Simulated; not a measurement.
# Gd3S3I3, RPBE: a self-consistent calculation at fixed positions

Program: an electronic-structure code (development build), plane waves with its own PAW datasets. The cell matches entry 1008318 of the Crystallography Open Database, at 1.006 times its volume per atom.

## Input

Lengths are in Å, energies in eV and positions fractional. Keys for the starting density, mixing and convergence are left out.

```yaml
crystal:
  lattice:
    - [5.378603, 9.316009, 0.0]
    - [-5.378603, 9.316009, 0.0]
    - [0.0, 0.0, 4.186864]
  atoms:
    - { symbol: Gd, position: [0.814, 0.365, 0.5] }
    - { symbol: Gd, position: [0.365, 0.821, 0.5] }
    - { symbol: Gd, position: [0.821, 0.814, 0.5] }
    - { symbol: S, position: [0.184, 0.184, 0.5] }
    - { symbol: S, position: [0.184, 0.632, 0.5] }
    - { symbol: S, position: [0.632, 0.184, 0.5] }
    - { symbol: I, position: [0.517, 0.981, 0.0] }
    - { symbol: I, position: [0.981, 0.502, 0.0] }
    - { symbol: I, position: [0.502, 0.517, 0.0] }
kpoints:
  mp_grid: { grid: [2, 2, 4], shift: [0.0, 0.0, 0.0] }
magnetization:
  spin_polarized: false
scf:
  occupations: { method: fermi_dirac }
  lower_state_search: "off"
hamiltonian:
  pseudopotentials: { kind: paw }
  xc: rpbe
basis:
  ecutwfc: 420
```

## Result

- Free energy: -53295.1128 eV per cell, -5921.6792 eV per atom (its zero depends on the PAW datasets)
- Energy extrapolated to zero smearing: -53293.6642 eV per cell
- Valence electrons: 123
- k-points at the start of the run: 6
- Spin: not polarised

Electrons near each atom are the smooth valence density's integral over a sphere (radii in Å: Gd 1.40, S 1.32, I 1.40). The spheres may overlap, only waves up to 11 Å⁻¹ are summed, and the values aren't ionic charges.

| Atom | Electrons |
|---|---|
| Gd 1 | 15.65 |
| Gd 2 | 15.65 |
| Gd 3 | 15.65 |
| S 4 | 4.95 |
| S 5 | 4.95 |
| S 6 | 4.95 |
| I 7 | 15.02 |
| I 8 | 15.02 |
| I 9 | 15.02 |

Long-wave Fourier components of the smooth valence density, as its integral over the cell times exp(-iG·r), in electrons:

| h k l | d, Å | Re | Im |
|---|---|---|---|
| 0 1 0 | 9.316 | -12.7 | 15.3 |
| 1 0 0 | 9.316 | -12.7 | 15.3 |
| 1 1 0 | 9.316 | -12.7 | -15.3 |
| 1 2 0 | 5.379 | -31.3 | 1.40 |
| 1 -1 0 | 5.379 | -31.3 | 1.40 |
| 2 1 0 | 5.379 | -31.3 | -1.40 |
| 0 2 0 | 4.658 | 13.3 | 23.2 |
| 2 0 0 | 4.658 | 13.3 | 23.2 |
| 2 2 0 | 4.658 | 13.3 | -23.2 |
| 0 0 1 | 4.187 | -13.3 | 0.00 |
| 0 1 1 | 3.819 | -14.8 | -6.28 |
| 0 1 -1 | 3.819 | -14.8 | -6.28 |
| 1 0 1 | 3.819 | -14.8 | -6.28 |
| 1 0 -1 | 3.819 | -14.8 | -6.28 |

This state isn't known to be the ground state.
